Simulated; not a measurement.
# ThHg3, PBE: a self-consistent calculation at fixed positions

Program: an electronic-structure code (development build), plane waves with its own PAW datasets. The cell is a known structure type with other elements put in, then strained and with its atoms displaced. It was generated, and needn't be a real material.

## Input

Lengths are in Å, energies in eV and positions fractional. Keys for the starting density, mixing and convergence are left out.

```yaml
crystal:
  lattice:
    - [4.60026, 0.009385, -0.026615]
    - [0.009385, 4.672142, -0.037359]
    - [-0.026615, -0.037359, 4.627143]
  atoms:
    - { symbol: Th, position: [0.049365, 0.026014, 0.983344] }
    - { symbol: Hg, position: [0.9762, 0.531107, 0.441523] }
    - { symbol: Hg, position: [0.473074, 0.986832, 0.534675] }
    - { symbol: Hg, position: [0.533815, 0.520349, 0.983497] }
kpoints:
  mp_grid: { grid: [4, 4, 4], shift: [0.5, 0.0, 0.0] }
magnetization:
  spin_polarized: false
scf:
  occupations: { method: fermi_dirac }
  lower_state_search: "off"
hamiltonian:
  pseudopotentials: { kind: paw }
  xc: pbe
basis:
  ecutwfc: 420
```

## Result

- Free energy: -54674.3785 eV per cell, -13668.5946 eV per atom (its zero depends on the PAW datasets)
- Energy extrapolated to zero smearing: -54674.3127 eV per cell
- Valence electrons: 72
- k-points at the start of the run: 32
- Spin: not polarised

Electrons near each atom are the smooth valence density's integral over a sphere (radii in Å: Th 1.40, Hg 1.40). The spheres may overlap, only waves up to 11 Å⁻¹ are summed, and the values aren't ionic charges.

| Atom | Electrons |
|---|---|
| Th 1 | 8.51 |
| Hg 2 | 18.65 |
| Hg 3 | 18.69 |
| Hg 4 | 18.65 |

Long-wave Fourier components of the smooth valence density, as the integral over the cell of the density times exp(-iG·r), in electrons:

| h k l | d, Å | Re | Im |
|---|---|---|---|
| 0 1 0 | 4.672 | -8.80 | 5.38 |
| 0 0 1 | 4.627 | -7.75 | 0.11 |
| 1 0 0 | 4.600 | -9.04 | 0.88 |
| 0 1 -1 | 3.314 | -10.3 | -9.31 |
| 1 1 0 | 3.284 | -9.80 | -9.24 |
| 1 0 -1 | 3.281 | -9.40 | 10.4 |
| 1 -1 0 | 3.271 | -8.24 | -7.50 |
| 0 1 1 | 3.261 | -9.04 | 4.19 |
| 1 0 1 | 3.243 | -7.26 | -6.67 |
| 1 1 -1 | 2.703 | 33.2 | -5.87 |
| 1 -1 1 | 2.675 | 33.7 | 5.98 |
| 1 -1 -1 | 2.667 | 35.6 | 0.33 |
| 1 1 1 | 2.654 | 35.1 | 0.29 |
| 0 2 0 | 2.336 | 29.6 | -5.14 |

This state isn't known to be the ground state.
